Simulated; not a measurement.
# BiRbF6, a composed functional: a self-consistent calculation at fixed positions

Program: an electronic-structure code (development build), plane waves with its own PAW datasets. The cell is a known structure type with other elements put in, at an estimated volume, with no exact symmetry. It was generated, and needn't be a real material.

## Input

Lengths are in Å, energies in eV and positions fractional. Keys for the starting density, mixing and convergence are left out.

```yaml
crystal:
  lattice:
    - [3.6774398, 2.19753542, 2.66255645]
    - [-3.76095914, 2.23288957, 2.75509363]
    - [-0.01114183, -4.08848993, 2.41933718]
  atoms:
    - { symbol: Bi, position: [0.991374, 0.005571, 0.99974] }
    - { symbol: Rb, position: [0.498793, 0.500644, 0.496933] }
    - { symbol: F, position: [0.718076, 0.780698, 0.099139] }
    - { symbol: F, position: [0.107171, 0.715276, 0.784663] }
    - { symbol: F, position: [0.784439, 0.100404, 0.716881] }
    - { symbol: F, position: [0.286054, 0.217444, 0.901337] }
    - { symbol: F, position: [0.895451, 0.286089, 0.21474] }
    - { symbol: F, position: [0.207715, 0.902893, 0.27484] }
kpoints:
  mp_grid: { grid: [4, 4, 4], shift: [0.5, 0.0, 0.0] }
magnetization:
  spin_polarized: false
scf:
  occupations: { method: fermi_dirac }
  lower_state_search: "off"
hamiltonian:
  pseudopotentials: { kind: paw }
  xc: { exchange: { b88: 0.87, pbe: 0.13 }, correlation: pbe }
basis:
  ecutwfc: 420
```

## Result

- Free energy: -20568.2259 eV per cell, -2571.0282 eV per atom (its zero depends on the PAW datasets)
- Energy extrapolated to zero smearing: -20568.2259 eV per cell
- Valence electrons: 66
- k-points at the start of the run: 32
- Spin: not polarised

Electrons near each atom are the smooth valence density's integral over a sphere (radii in Å: Bi 1.40, Rb 1.40, F 0.96). The spheres may overlap, only waves up to 11 Å⁻¹ are summed, and the values aren't ionic charges.

| Atom | Electrons |
|---|---|
| Bi 1 | 15.17 |
| Rb 2 | 7.48 |
| F 3 | 6.81 |
| F 4 | 6.80 |
| F 5 | 6.91 |
| F 6 | 6.79 |
| F 7 | 6.86 |
| F 8 | 6.90 |

Long-wave Fourier components of the smooth valence density, as its integral over the cell times exp(-iG·r), in electrons:

| h k l | d, Å | Re | Im |
|---|---|---|---|
| 0 1 0 | 5.131 | 14.9 | -0.42 |
| 1 0 0 | 5.002 | 15.2 | 0.53 |
| 0 0 1 | 4.696 | 15.5 | -0.16 |
| 1 -1 0 | 3.718 | 11.8 | 0.53 |
| 0 1 -1 | 3.663 | 11.7 | -0.24 |
| 1 0 -1 | 3.638 | 11.1 | 0.54 |
| 1 1 0 | 3.458 | 15.9 | 0.34 |
| 0 1 1 | 3.295 | 14.9 | -0.07 |
| 1 0 1 | 3.243 | 15.0 | -0.11 |
| 1 1 -1 | 3.010 | 11.0 | 0.04 |
| 1 -1 -1 | 2.927 | 11.1 | 0.75 |
| 1 -1 1 | 2.903 | 9.75 | -0.22 |
| 1 1 1 | 2.604 | -20.9 | -0.10 |
| 0 2 0 | 2.565 | -5.18 | -0.58 |

This state isn't known to be the ground state.
